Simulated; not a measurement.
# Si2Te4, r2SCAN: a self-consistent calculation at fixed positions

Program: an electronic-structure code (development build), plane waves with its own PAW datasets. The cell is disordered. It was generated, and needn't be a real material.

## Input

Lengths are in Å, energies in eV and positions fractional. Keys for the starting density, mixing and convergence are left out.

```yaml
crystal:
  lattice:
    - [5.972478, -0.404074, 2.58548]
    - [0.008774, 6.081954, 0.459421]
    - [-0.59261, 0.827698, 6.388744]
  atoms:
    - { symbol: Si, position: [0.240944, 0.601661, 0.047616] }
    - { symbol: Si, position: [0.471762, 0.831147, 0.551172] }
    - { symbol: Te, position: [0.405964, 0.351307, 0.467422] }
    - { symbol: Te, position: [0.927106, 0.154206, 0.396083] }
    - { symbol: Te, position: [0.900496, 0.543734, 0.760173] }
    - { symbol: Te, position: [0.461334, 0.114473, 0.99686] }
kpoints:
  mp_grid: { grid: [3, 3, 3], shift: [0.5, 0.5, 0.0] }
magnetization:
  spin_polarized: false
scf:
  occupations: { method: fermi_dirac, width: 0.0115 }
  lower_state_search: "off"
hamiltonian:
  pseudopotentials: { kind: paw }
  xc: r2scan
basis:
  ecutwfc: 500
```

## Result

- Free energy: -29251.0924 eV per cell, -4875.1821 eV per atom (its zero depends on the PAW datasets)
- Energy extrapolated to zero smearing: -29251.0919 eV per cell
- Valence electrons: 72
- k-points at the start of the run: 14
- Spin: not polarised

Electrons near each atom are the smooth valence density's integral over a sphere (radii in Å: Si 1.40, Te 1.40). The spheres may overlap, only waves up to 11 Å⁻¹ are summed, and the values aren't ionic charges.

| Atom | Electrons |
|---|---|
| Si 1 | 2.51 |
| Si 2 | 2.53 |
| Te 3 | 13.84 |
| Te 4 | 13.82 |
| Te 5 | 13.83 |
| Te 6 | 13.84 |

Long-wave Fourier components of the smooth valence density, as its integral over the cell times exp(-iG·r), in electrons:

| h k l | d, Å | Re | Im |
|---|---|---|---|
| 1 0 0 | 6.191 | -3.82 | -0.10 |
| 0 0 1 | 6.019 | -9.62 | 2.92 |
| 0 1 0 | 5.945 | -4.11 | -23.5 |
| 1 0 1 | 5.204 | -14.3 | 2.58 |
| 0 1 1 | 4.793 | -4.23 | -4.38 |
| 1 -1 0 | 4.514 | -4.00 | -8.39 |
| 1 1 1 | 4.147 | -14.4 | -16.7 |
| 1 1 0 | 4.093 | -10.2 | 7.01 |
| 0 1 -1 | 3.827 | 17.7 | 20.9 |
| 1 0 -1 | 3.767 | -2.50 | -5.45 |
| 1 -1 1 | 3.720 | -3.53 | -24.5 |
| 1 -1 -1 | 3.512 | -31.4 | -4.37 |
| 2 0 1 | 3.188 | -4.51 | -10.8 |
| 1 0 2 | 3.116 | -26.1 | -6.31 |

This state isn't known to be the ground state.
